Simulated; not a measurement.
# WSb2, a composed functional: a self-consistent calculation at fixed positions

Program: an electronic-structure code (development build), plane waves with its own PAW datasets. The cell is a known structure type with other elements put in, at an estimated volume. It was generated, and needn't be a real material.

## Input

Lengths are in Å, energies in eV and positions fractional. Keys for the starting density, mixing and convergence are left out.

```yaml
crystal:
  lattice:
    - [0.0, 3.74753, 0.0]
    - [3.74753, 0.0, 0.0]
    - [1.873765, 1.873765, -5.034333]
  atoms:
    - { symbol: W, position: [0.0, 0.0, 0.0] }
    - { symbol: Sb, position: [0.333, 0.333, 0.334] }
    - { symbol: Sb, position: [0.667, 0.667, 0.666] }
kpoints:
  mp_grid: { grid: [5, 5, 4], shift: [0.5, 0.5, 0.5] }
magnetization:
  spin_polarized: false
scf:
  occupations: { method: gaussian, width: 0.0926 }
  lower_state_search: "off"
hamiltonian:
  pseudopotentials: { kind: paw }
  xc: { exchange: { pbe: 0.61, rpw86: 0.39 }, correlation: pbe }
basis:
  ecutwfc: 420
```

## Result

- Free energy: -23418.9916 eV per cell, -7806.3305 eV per atom (its zero depends on the PAW datasets)
- Energy extrapolated to zero smearing: -23418.9844 eV per cell
- Valence electrons: 44
- k-points at the start of the run: 30
- Spin: not polarised

Electrons near each atom are the smooth valence density's integral over a sphere (radii in Å: W 1.40, Sb 1.40). The spheres may overlap, only waves up to 11 Å⁻¹ are summed, and the values aren't ionic charges.

| Atom | Electrons |
|---|---|
| W 1 | 11.99 |
| Sb 2 | 13.07 |
| Sb 3 | 13.07 |

Long-wave Fourier components of the smooth valence density, as its integral over the cell times exp(-iG·r), in electrons:

| h k l | d, Å | Re | Im |
|---|---|---|---|
| 0 0 1 | 5.034 | -1.24 | 0.00 |
| 0 1 0 | 3.512 | -1.39 | 0.00 |
| 0 1 1 | 3.512 | -1.40 | 0.00 |
| 1 0 0 | 3.512 | -1.39 | 0.00 |
| 1 0 1 | 3.512 | -1.40 | 0.00 |
| 1 1 1 | 2.650 | 22.1 | 0.00 |
| 1 -1 0 | 2.650 | 22.1 | 0.00 |
| 0 0 2 | 2.517 | -1.77 | 0.00 |
| 0 1 2 | 2.500 | 20.7 | 0.00 |
| 0 1 -1 | 2.500 | 20.7 | 0.00 |
| 1 0 2 | 2.500 | 20.7 | 0.00 |
| 1 0 -1 | 2.500 | 20.7 | 0.00 |
| 1 1 0 | 2.345 | -1.94 | 0.00 |
| 1 1 2 | 2.345 | -1.95 | 0.00 |

This state isn't known to be the ground state.
